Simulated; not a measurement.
# Ba3MgNb2O9, PBE: a self-consistent calculation at fixed positions

Program: an electronic-structure code (development build), plane waves with its own PAW datasets. The cell matches entry 4000398 of the Crystallography Open Database, at 1.024 times its volume per atom.

## Input

Lengths are in Å, energies in eV and positions fractional. Keys for the starting density, mixing and convergence are left out.

```yaml
crystal:
  lattice:
    - [5.82127, 0.0, 0.0]
    - [-2.910635, 5.04137, 0.0]
    - [0.0, 0.0, 7.143862]
  atoms:
    - { symbol: Ba, position: [0.33333, 0.66667, 0.66814] }
    - { symbol: Ba, position: [0.66667, 0.33333, 0.33186] }
    - { symbol: Ba, position: [0.0, 0.0, 0.0] }
    - { symbol: Mg, position: [0.0, 0.0, 0.5] }
    - { symbol: Nb, position: [0.33333, 0.66667, 0.17921] }
    - { symbol: Nb, position: [0.66667, 0.33333, 0.82079] }
    - { symbol: O, position: [0.5, 0.0, 0.0] }
    - { symbol: O, position: [0.0, 0.5, 0.0] }
    - { symbol: O, position: [0.5, 0.5, 0.0] }
    - { symbol: O, position: [0.17061, 0.34122, 0.3257] }
    - { symbol: O, position: [0.65878, 0.82939, 0.3257] }
    - { symbol: O, position: [0.17061, 0.82939, 0.3257] }
    - { symbol: O, position: [0.34122, 0.17061, 0.6743] }
    - { symbol: O, position: [0.82939, 0.65878, 0.6743] }
    - { symbol: O, position: [0.82939, 0.17061, 0.6743] }
kpoints:
  mp_grid: { grid: [4, 4, 3], shift: [0.0, 0.0, 0.5] }
magnetization:
  spin_polarized: false
scf:
  occupations: { method: fermi_dirac, width: 0.052 }
  lower_state_search: "off"
hamiltonian:
  pseudopotentials: { kind: paw }
  xc: pbe
basis:
  ecutwfc: 420
```

## Result

- Free energy: -34005.5704 eV per cell, -2267.0380 eV per atom (its zero depends on the PAW datasets)
- Energy extrapolated to zero smearing: -34005.5704 eV per cell
- Valence electrons: 120
- k-points at the start of the run: 9
- Spin: not polarised

Electrons near each atom are the smooth valence density's integral over a sphere (radii in Å: Ba 1.40, Mg 1.40, Nb 1.40, O 0.95). The spheres may overlap, only waves up to 11 Å⁻¹ are summed, and the values aren't ionic charges.

| Atom | Electrons |
|---|---|
| Ba 1 | 7.39 |
| Ba 2 | 7.39 |
| Ba 3 | 7.39 |
| Mg 4 | 9.47 |
| Nb 5 | 11.93 |
| Nb 6 | 11.93 |
| O 7 | 5.71 |
| O 8 | 5.71 |
| O 9 | 5.71 |
| O 10 | 5.71 |
| O 11 | 5.71 |
| O 12 | 5.71 |
| O 13 | 5.71 |
| O 14 | 5.71 |
| O 15 | 5.71 |

Long-wave Fourier components of the smooth valence density, as its integral over the cell times exp(-iG·r), in electrons:

| h k l | d, Å | Re | Im |
|---|---|---|---|
| 0 0 1 | 7.144 | 2.08 | 0.00 |
| 0 1 0 | 5.041 | -2.22 | 0.00 |
| 1 0 0 | 5.041 | -2.22 | 0.00 |
| 1 -1 0 | 5.041 | -2.22 | 0.00 |
| 0 1 1 | 4.119 | 3.11 | 0.00 |
| 0 1 -1 | 4.119 | -24.9 | 0.00 |
| 1 0 1 | 4.119 | -24.9 | 0.00 |
| 1 0 -1 | 4.119 | 3.11 | 0.00 |
| 1 -1 1 | 4.119 | 3.11 | 0.00 |
| 1 -1 -1 | 4.119 | -24.9 | 0.00 |
| 0 0 2 | 3.572 | -4.86 | 0.00 |
| 0 1 2 | 2.914 | 16.2 | 0.00 |
| 0 1 -2 | 2.914 | 2.65 | 0.00 |
| 1 0 2 | 2.914 | 2.65 | 0.00 |

This state isn't known to be the ground state.
